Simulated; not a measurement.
# Pb4Cr2O10, revPBE: a self-consistent calculation at fixed positions

Program: an electronic-structure code (development build), plane waves with its own PAW datasets. The cell is a slab in vacuum. It was generated, and needn't be a real material.

## Input

Lengths are in Å, energies in eV and positions fractional. Keys for the starting density, mixing and convergence are left out.

```yaml
crystal:
  lattice:
    - [5.777835, 0.0, 0.0]
    - [-2.300216, -12.549072, 0.0]
    - [0.0, 0.0, 11.621103]
  atoms:
    - { symbol: Pb, position: [0.435273, 0.863542, 0.07612] }
    - { symbol: Pb, position: [0.373595, 0.647637, 0.258146] }
    - { symbol: Pb, position: [0.845033, 0.670634, 0.03914] }
    - { symbol: Pb, position: [0.964124, 0.829404, 0.292745] }
    - { symbol: Cr, position: [0.092353, 0.086834, 0.162341] }
    - { symbol: Cr, position: [0.737698, 0.40384, 0.164997] }
    - { symbol: O, position: [0.0799, 0.137372, 0.016245] }
    - { symbol: O, position: [0.702372, 0.356271, 0.28785] }
    - { symbol: O, position: [0.126858, 0.189109, 0.253734] }
    - { symbol: O, position: [0.6678, 0.312477, 0.062238] }
    - { symbol: O, position: [0.264834, 0.006232, 0.197468] }
    - { symbol: O, position: [0.957899, 0.495941, 0.159594] }
    - { symbol: O, position: [0.521482, 0.478551, 0.155645] }
    - { symbol: O, position: [0.80838, 0.014247, 0.170151] }
    - { symbol: O, position: [0.634273, 0.758522, 0.176045] }
    - { symbol: O, position: [0.149468, 0.749975, 0.170981] }
kpoints:
  mp_grid: { grid: [3, 2, 1], shift: [0.5, 0.0, 0.0] }
magnetization:
  spin_polarized: false
scf:
  occupations: { method: gaussian, width: 0.0419 }
  lower_state_search: "off"
hamiltonian:
  pseudopotentials: { kind: paw }
  xc: revpbe
basis:
  ecutwfc: 420
```

## Result

- Free energy: -60110.4194 eV per cell, -3756.9012 eV per atom (its zero depends on the PAW datasets)
- Energy extrapolated to zero smearing: -60110.4194 eV per cell
- Valence electrons: 144
- k-points at the start of the run: 4
- Spin: not polarised

Electrons near each atom are the smooth valence density's integral over a sphere (radii in Å: Pb 1.40, Cr 1.40, O 0.95). The spheres may overlap, only waves up to 11 Å⁻¹ are summed, and the values aren't ionic charges.

| Atom | Electrons |
|---|---|
| Pb 1 | 11.88 |
| Pb 2 | 11.97 |
| Pb 3 | 11.78 |
| Pb 4 | 11.90 |
| Cr 5 | 16.02 |
| Cr 6 | 17.31 |
| O 7 | 5.42 |
| O 8 | 5.72 |
| O 9 | 5.55 |
| O 10 | 5.57 |
| O 11 | 5.72 |
| O 12 | 5.77 |
| O 13 | 5.59 |
| O 14 | 5.56 |
| O 15 | 5.69 |
| O 16 | 5.70 |

Long-wave Fourier components of the smooth valence density, as its integral over the cell times exp(-iG·r), in electrons:

| h k l | d, Å | Re | Im |
|---|---|---|---|
| 0 1 0 | 12.549 | 1.63 | 18.3 |
| 0 0 1 | 11.621 | 60.9 | -104 |
| 0 1 1 | 8.527 | 13.7 | 4.45 |
| 0 1 -1 | 8.527 | -10.5 | 4.76 |
| 0 2 0 | 6.274 | -6.64 | 1.90 |
| 0 0 2 | 5.811 | -35.4 | -59.1 |
| 1 0 0 | 5.683 | 13.5 | 9.82 |
| 1 -1 0 | 5.568 | 11.2 | -20.3 |
| 0 2 1 | 5.521 | 5.53 | -3.25 |
| 0 2 -1 | 5.521 | -4.00 | -3.58 |
| 0 1 2 | 5.273 | 1.50 | -2.94 |
| 0 1 -2 | 5.273 | 1.54 | -1.65 |
| 1 0 1 | 5.105 | 5.55 | -0.06 |
| 1 0 -1 | 5.105 | -0.72 | 18.9 |

This state isn't known to be the ground state.
